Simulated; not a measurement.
# Nb5La2O11SrMn, PBE: a self-consistent calculation at fixed positions

Program: an electronic-structure code (development build), plane waves with its own PAW datasets. The cell is a stack of two films. It was generated, and needn't be a real material.

## Input

Lengths are in Å, energies in eV and positions fractional. Keys for the starting density, mixing and convergence are left out.

```yaml
crystal:
  lattice:
    - [4.214205, 0.001691, -0.008326]
    - [-0.001583, -3.992572, 0.047917]
    - [-0.035035, -0.21537, 17.654989]
  atoms:
    - { symbol: Nb, position: [0.855317, 0.64481, 0.443774] }
    - { symbol: Nb, position: [0.367044, 0.185327, 0.442804] }
    - { symbol: Nb, position: [0.848262, 0.152307, 0.317329] }
    - { symbol: Nb, position: [0.844742, 0.152194, 0.57366] }
    - { symbol: Nb, position: [0.859618, 0.201405, 0.064391] }
    - { symbol: La, position: [0.343023, 0.666221, 0.198424] }
    - { symbol: La, position: [0.373183, 0.659747, 0.699714] }
    - { symbol: O, position: [0.357288, 0.673568, 0.447916] }
    - { symbol: O, position: [0.875424, 0.67686, 0.308508] }
    - { symbol: O, position: [0.347408, 0.201507, 0.308126] }
    - { symbol: O, position: [0.870997, 0.696729, 0.590537] }
    - { symbol: O, position: [0.337628, 0.179387, 0.586426] }
    - { symbol: O, position: [0.87968, 0.135148, 0.182852] }
    - { symbol: O, position: [0.863604, 0.186431, 0.708429] }
    - { symbol: O, position: [0.879431, 0.667176, 0.060338] }
    - { symbol: O, position: [0.378857, 0.184407, 0.062344] }
    - { symbol: Sr, position: [0.420379, 0.221334, 0.941267] }
    - { symbol: Mn, position: [0.905005, 0.735368, 0.834177] }
    - { symbol: O, position: [0.425056, 0.721088, 0.834201] }
    - { symbol: O, position: [0.927076, 0.708447, 0.940902] }
kpoints:
  mp_grid: { grid: [4, 5, 1], shift: [0.0, 0.0, 0.5] }
magnetization:
  spin_polarized: false
scf:
  occupations: { method: fermi_dirac }
  lower_state_search: "off"
hamiltonian:
  pseudopotentials: { kind: paw }
  xc: pbe
basis:
  ecutwfc: 420
```

## Result

- Free energy: -48958.0175 eV per cell, -2447.9009 eV per atom (its zero depends on the PAW datasets)
- Energy extrapolated to zero smearing: -48957.7491 eV per cell
- Valence electrons: 178
- k-points at the start of the run: 11
- Spin: not polarised

Electrons near each atom are the smooth valence density's integral over a sphere (radii in Å: Nb 1.40, La 1.40, O 0.95, Sr 1.40, Mn 1.40). The spheres may overlap, only waves up to 11 Å⁻¹ are summed, and the values aren't ionic charges.

| Atom | Electrons |
|---|---|
| Nb 1 | 11.52 |
| Nb 2 | 11.68 |
| Nb 3 | 11.75 |
| Nb 4 | 11.74 |
| Nb 5 | 11.82 |
| La 6 | 8.07 |
| La 7 | 8.12 |
| O 8 | 5.85 |
| O 9 | 5.77 |
| O 10 | 5.69 |
| O 11 | 5.76 |
| O 12 | 5.66 |
| O 13 | 5.61 |
| O 14 | 5.48 |
| O 15 | 5.73 |
| O 16 | 5.74 |
| Sr 17 | 8.23 |
| Mn 18 | 14.51 |
| O 19 | 5.60 |
| O 20 | 5.54 |

Long-wave Fourier components of the smooth valence density, as its integral over the cell times exp(-iG·r), in electrons:

| h k l | d, Å | Re | Im |
|---|---|---|---|
| 0 0 1 | 17.651 | -11.6 | -7.02 |
| 0 0 2 | 8.825 | 11.8 | 8.09 |
| 0 0 3 | 5.884 | -0.50 | -4.09 |
| 0 0 4 | 4.413 | -7.37 | -14.0 |
| 1 0 0 | 4.214 | 17.9 | 18.7 |
| 1 0 -1 | 4.103 | 4.04 | 2.67 |
| 1 0 1 | 4.095 | 3.59 | 2.15 |
| 0 1 0 | 3.992 | 4.81 | -2.56 |
| 0 1 1 | 3.914 | -20.4 | 1.58 |
| 0 1 -1 | 3.873 | 17.9 | 9.82 |
| 1 0 -2 | 3.809 | -5.32 | 2.79 |
| 1 0 2 | 3.797 | 0.39 | -2.33 |
| 0 1 2 | 3.671 | -20.7 | -18.9 |
| 0 1 -2 | 3.604 | 20.7 | -4.59 |

This state isn't known to be the ground state.
